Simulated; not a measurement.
# Nd4Sn2Zn10, PBE: a self-consistent calculation at fixed positions

Program: an electronic-structure code (development build), plane waves with its own PAW datasets. The cell is strained, with displaced atoms. It was generated, and needn't be a real material.

## Input

Lengths are in Å, energies in eV and positions fractional. Keys for the starting density, mixing and convergence are left out.

```yaml
crystal:
  lattice:
    - [4.303575, 0.279757, -0.083279]
    - [1.632752, -8.447563, -0.103856]
    - [0.169688, -0.068329, -9.27731]
  atoms:
    - { symbol: Nd, position: [0.842186, 0.405407, 0.756336] }
    - { symbol: Nd, position: [0.168555, 0.617449, 0.276675] }
    - { symbol: Nd, position: [0.997356, 0.97728, 0.977278] }
    - { symbol: Nd, position: [0.982544, 0.994592, 0.497054] }
    - { symbol: Sn, position: [0.472038, 0.082797, 0.755018] }
    - { symbol: Sn, position: [0.494308, 0.898063, 0.265933] }
    - { symbol: Zn, position: [0.158768, 0.639779, 0.892632] }
    - { symbol: Zn, position: [0.849837, 0.390505, 0.397332] }
    - { symbol: Zn, position: [0.924994, 0.363375, 0.111199] }
    - { symbol: Zn, position: [0.161001, 0.573, 0.597182] }
    - { symbol: Zn, position: [0.418336, 0.314793, 0.9785] }
    - { symbol: Zn, position: [0.679272, 0.70454, 0.482043] }
    - { symbol: Zn, position: [0.669078, 0.684502, 0.000805] }
    - { symbol: Zn, position: [0.334664, 0.294751, 0.512824] }
    - { symbol: Zn, position: [0.645366, 0.764567, 0.728953] }
    - { symbol: Zn, position: [0.385421, 0.231782, 0.281229] }
kpoints:
  mp_grid: { grid: [4, 2, 2], shift: [0.5, 0.0, 0.0] }
magnetization:
  spin_polarized: false
scf:
  occupations: { method: fermi_dirac }
  lower_state_search: "off"
hamiltonian:
  pseudopotentials: { kind: paw }
  xc: pbe
basis:
  ecutwfc: 420
```

## Result

- Free energy: -74559.2685 eV per cell, -4659.9543 eV per atom (its zero depends on the PAW datasets)
- Energy extrapolated to zero smearing: -74557.9914 eV per cell
- Valence electrons: 204
- k-points at the start of the run: 8
- Spin: not polarised

Electrons near each atom are the smooth valence density's integral over a sphere (radii in Å: Nd 1.40, Sn 1.40, Zn 1.40). The spheres may overlap, only waves up to 11 Å⁻¹ are summed, and the values aren't ionic charges.

| Atom | Electrons |
|---|---|
| Nd 1 | 11.61 |
| Nd 2 | 11.59 |
| Nd 3 | 11.49 |
| Nd 4 | 11.52 |
| Sn 5 | 12.36 |
| Sn 6 | 12.40 |
| Zn 7 | 11.39 |
| Zn 8 | 11.40 |
| Zn 9 | 11.27 |
| Zn 10 | 11.46 |
| Zn 11 | 11.27 |
| Zn 12 | 11.52 |
| Zn 13 | 11.37 |
| Zn 14 | 11.53 |
| Zn 15 | 11.32 |
| Zn 16 | 11.31 |

Long-wave Fourier components of the smooth valence density, as its integral over the cell times exp(-iG·r), in electrons:

| h k l | d, Å | Re | Im |
|---|---|---|---|
| 0 0 1 | 9.271 | -7.23 | 2.52 |
| 0 1 0 | 8.535 | -20.0 | 2.87 |
| 0 1 1 | 6.337 | -7.32 | 1.50 |
| 0 1 -1 | 6.223 | 9.48 | 1.23 |
| 0 0 2 | 4.636 | 9.57 | 14.7 |
| 1 0 0 | 4.277 | -3.59 | -0.05 |
| 0 2 0 | 4.267 | -14.2 | 4.96 |
| 0 1 2 | 4.105 | -10.6 | 2.27 |
| 0 1 -2 | 4.043 | -5.98 | -2.61 |
| 1 1 0 | 4.031 | -33.8 | 3.19 |
| 1 0 1 | 3.935 | -7.29 | 1.03 |
| 0 2 1 | 3.904 | 14.4 | 8.04 |
| 0 2 -1 | 3.850 | -20.6 | -5.75 |
| 1 0 -1 | 3.833 | 7.49 | 2.55 |

This state isn't known to be the ground state.
